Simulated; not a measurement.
# Ni4Sb2Te4, a composed functional: a self-consistent calculation at fixed positions

Program: an electronic-structure code (development build), plane waves with its own PAW datasets. The cell is strained, with displaced atoms. It was generated, and needn't be a real material.

## Input

Lengths are in Å, energies in eV and positions fractional. Keys for the starting density, mixing and convergence are left out.

```yaml
crystal:
  lattice:
    - [1.883107, 3.377325, 0.05451]
    - [-1.867528, 3.368331, -0.00438]
    - [0.236253, 0.116112, 16.289055]
  atoms:
    - { symbol: Ni, position: [0.991803, 0.003204, 0.165429] }
    - { symbol: Ni, position: [0.998438, 0.002361, 0.663642] }
    - { symbol: Ni, position: [0.997791, 0.989061, 0.334293] }
    - { symbol: Ni, position: [0.000232, 0.000187, 0.832939] }
    - { symbol: Sb, position: [0.324753, 0.33229, 0.249874] }
    - { symbol: Sb, position: [0.667851, 0.667306, 0.748439] }
    - { symbol: Te, position: [0.353696, 0.333158, 0.588374] }
    - { symbol: Te, position: [0.66164, 0.671444, 0.08647] }
    - { symbol: Te, position: [0.331703, 0.337689, 0.909723] }
    - { symbol: Te, position: [0.665562, 0.670299, 0.412989] }
kpoints:
  mp_grid: { grid: [3, 3, 1], shift: [0, 0, 0] }
magnetization:
  spin_polarized: false
scf:
  occupations: { method: fermi_dirac }
hamiltonian:
  pseudopotentials: { kind: paw }
  xc: { exchange: pbe, correlation: pbe, exx: { coeff: 0.208 } }
basis:
  ecutwfc: 420
```

## Result

The hybrid ran on the mesh above. Its free energy and density were then corrected to a 6×6×2 mesh, by adding the change that a PBE run showed between the two meshes.

- Free energy: -64261.5151 eV per cell, -6426.1515 eV per atom (its zero depends on the PAW datasets)
- Valence electrons: 166
- k-points at the start of the run: 5
- Spin: not polarised

Electrons near each atom are the smooth valence density's integral over a sphere (radii in Å: Ni 1.38, Sb 1.40, Te 1.40). The spheres may overlap, only waves up to 11 Å⁻¹ are summed, and the values aren't ionic charges.

| Atom | Electrons |
|---|---|
| Ni 1 | 17.95 |
| Ni 2 | 18.02 |
| Ni 3 | 17.96 |
| Ni 4 | 17.99 |
| Sb 5 | 13.20 |
| Sb 6 | 13.20 |
| Te 7 | 14.13 |
| Te 8 | 14.11 |
| Te 9 | 14.13 |
| Te 10 | 14.11 |

Long-wave Fourier components of the smooth valence density, as its integral over the cell times exp(-iG·r), in electrons:

| h k l | d, Å | Re | Im |
|---|---|---|---|
| 0 0 1 | 16.282 | -0.51 | 0.41 |
| 0 0 2 | 8.141 | -34.7 | -0.48 |
| 0 0 3 | 5.427 | -0.03 | 0.02 |
| 0 0 4 | 4.071 | -38.4 | -0.73 |
| 1 1 0 | 3.373 | 27.9 | 2.03 |
| 1 1 1 | 3.312 | -2.00 | 0.21 |
| 1 1 -1 | 3.293 | 0.23 | -1.86 |
| 1 0 0 | 3.283 | 26.5 | 1.30 |
| 0 1 0 | 3.271 | 27.6 | 0.85 |
| 0 0 5 | 3.256 | 0.69 | -1.58 |
| 1 0 1 | 3.240 | 2.49 | -1.44 |
| 0 1 -1 | 3.219 | -3.01 | 0.10 |
| 1 0 -1 | 3.198 | -1.24 | 0.28 |
| 0 1 1 | 3.195 | 2.36 | -0.89 |

This state isn't known to be the ground state.
